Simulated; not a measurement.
# In2ZnTe4, PBE: a self-consistent calculation at fixed positions

Program: an electronic-structure code (development build), plane waves with its own PAW datasets. The cell matches entry 1537378 of the Crystallography Open Database, at 1.023 times its volume per atom.

## Input

Lengths are in Å, energies in eV and positions fractional. Keys for the starting density, mixing and convergence are left out.

```yaml
crystal:
  lattice:
    - [0.0, 6.169309, 0.0]
    - [6.169309, 0.0, 0.0]
    - [3.084654, 3.084654, -6.167293]
  atoms:
    - { symbol: In, position: [0.5, 0.5, 0.0] }
    - { symbol: In, position: [0.75, 0.25, 0.5] }
    - { symbol: Zn, position: [0.0, 0.0, 0.0] }
    - { symbol: Te, position: [0.375, 0.375, 0.75] }
    - { symbol: Te, position: [0.625, 0.125, 0.25] }
    - { symbol: Te, position: [0.875, 0.875, 0.75] }
    - { symbol: Te, position: [0.125, 0.625, 0.25] }
kpoints:
  mp_grid: { grid: [3, 3, 3], shift: [0.0, 0.0, 0.5] }
magnetization:
  spin_polarized: false
scf:
  occupations: { method: fermi_dirac }
  lower_state_search: "off"
hamiltonian:
  pseudopotentials: { kind: paw }
  xc: pbe
basis:
  ecutwfc: 420
```

## Result

- Free energy: -42436.2736 eV per cell, -6062.3248 eV per atom (its zero depends on the PAW datasets)
- Energy extrapolated to zero smearing: -42436.2735 eV per cell
- Valence electrons: 102
- k-points at the start of the run: 6
- Spin: not polarised

Electrons near each atom are the smooth valence density's integral over a sphere (radii in Å: In 1.40, Zn 1.40, Te 1.40). The spheres may overlap, only waves up to 11 Å⁻¹ are summed, and the values aren't ionic charges.

| Atom | Electrons |
|---|---|
| In 1 | 11.65 |
| In 2 | 11.67 |
| Zn 3 | 11.21 |
| Te 4 | 14.21 |
| Te 5 | 14.21 |
| Te 6 | 14.21 |
| Te 7 | 14.21 |

Long-wave Fourier components of the smooth valence density, as its integral over the cell times exp(-iG·r), in electrons:

| h k l | d, Å | Re | Im |
|---|---|---|---|
| 0 0 1 | 6.167 | 10.8 | 0.00 |
| 0 1 0 | 5.518 | -0.14 | -10.6 |
| 1 0 0 | 5.518 | -0.14 | 10.6 |
| 0 1 1 | 5.518 | -0.14 | 10.6 |
| 1 0 1 | 5.518 | -0.14 | -10.6 |
| 1 1 1 | 4.362 | 9.71 | 0.00 |
| 1 -1 0 | 4.362 | 9.71 | 0.00 |
| 1 1 0 | 3.562 | 26.4 | 43.1 |
| 1 -1 1 | 3.562 | 26.4 | 43.1 |
| 1 -1 -1 | 3.562 | 26.4 | -43.1 |
| 1 1 2 | 3.562 | 26.4 | -43.1 |
| 0 1 2 | 3.421 | 0.65 | -8.21 |
| 0 1 -1 | 3.421 | 0.65 | 8.21 |
| 1 0 2 | 3.421 | 0.65 | 8.21 |

This state isn't known to be the ground state.
